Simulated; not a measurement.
# LaRbO2, r2SCAN: a self-consistent calculation at fixed positions

Program: an electronic-structure code (development build), plane waves with its own PAW datasets. The cell is a known structure type with other elements put in, at an estimated volume, with no exact symmetry. It was generated, and needn't be a real material.

## Input

Lengths are in Å, energies in eV and positions fractional. Keys for the starting density, mixing and convergence are left out.

```yaml
crystal:
  lattice:
    - [3.54280095, -0.01431218, -0.00656234]
    - [-1.78379519, 3.12623635, 0.03981233]
    - [-0.00322787, -2.00552496, 6.40024286]
  atoms:
    - { symbol: La, position: [0.458702, 0.979271, 0.498645] }
    - { symbol: Rb, position: [0.009582, 0.002288, 0.987015] }
    - { symbol: O, position: [0.220574, 0.445865, 0.6567] }
    - { symbol: O, position: [0.810541, 0.528109, 0.33939] }
kpoints:
  mp_grid: { grid: [6, 6, 3], shift: [0.0, 0.0, 0.5] }
magnetization:
  spin_polarized: false
scf:
  occupations: { method: fermi_dirac }
  lower_state_search: "off"
hamiltonian:
  pseudopotentials: { kind: paw }
  xc: r2scan
basis:
  ecutwfc: 500
```

## Result

- Free energy: -10684.7341 eV per cell, -2671.1835 eV per atom (its zero depends on the PAW datasets)
- Energy extrapolated to zero smearing: -10684.7341 eV per cell
- Valence electrons: 32
- k-points at the start of the run: 56
- Spin: not polarised

Electrons near each atom are the smooth valence density's integral over a sphere (radii in Å: La 1.40, Rb 1.40, O 0.95). The spheres may overlap, only waves up to 11 Å⁻¹ are summed, and the values aren't ionic charges.

| Atom | Electrons |
|---|---|
| La 1 | 8.66 |
| Rb 2 | 7.51 |
| O 3 | 5.77 |
| O 4 | 5.78 |

Long-wave Fourier components of the smooth valence density, as the integral over the cell of the density times exp(-iG·r), in electrons:

| h k l | d, Å | Re | Im |
|---|---|---|---|
| 0 0 1 | 6.423 | -7.68 | 0.44 |
| 0 0 2 | 3.212 | 4.97 | 0.69 |
| 0 1 -1 | 3.067 | 2.96 | -0.72 |
| 1 -1 0 | 3.059 | -0.15 | -0.70 |
| 1 0 0 | 3.036 | 2.78 | -1.58 |
| 0 1 0 | 2.987 | -0.70 | -0.27 |
| 1 -1 1 | 2.931 | 0.51 | 1.94 |
| 1 0 -1 | 2.918 | -0.86 | 1.36 |
| 1 -1 -1 | 2.619 | 13.6 | -1.42 |
| 1 0 1 | 2.599 | 11.9 | 0.41 |
| 0 1 -2 | 2.591 | 11.7 | 0.06 |
| 0 1 1 | 2.452 | 6.01 | 0.36 |
| 1 -1 2 | 2.394 | 7.21 | -1.11 |
| 1 0 -2 | 2.392 | 6.02 | -1.95 |

This state isn't known to be the ground state.
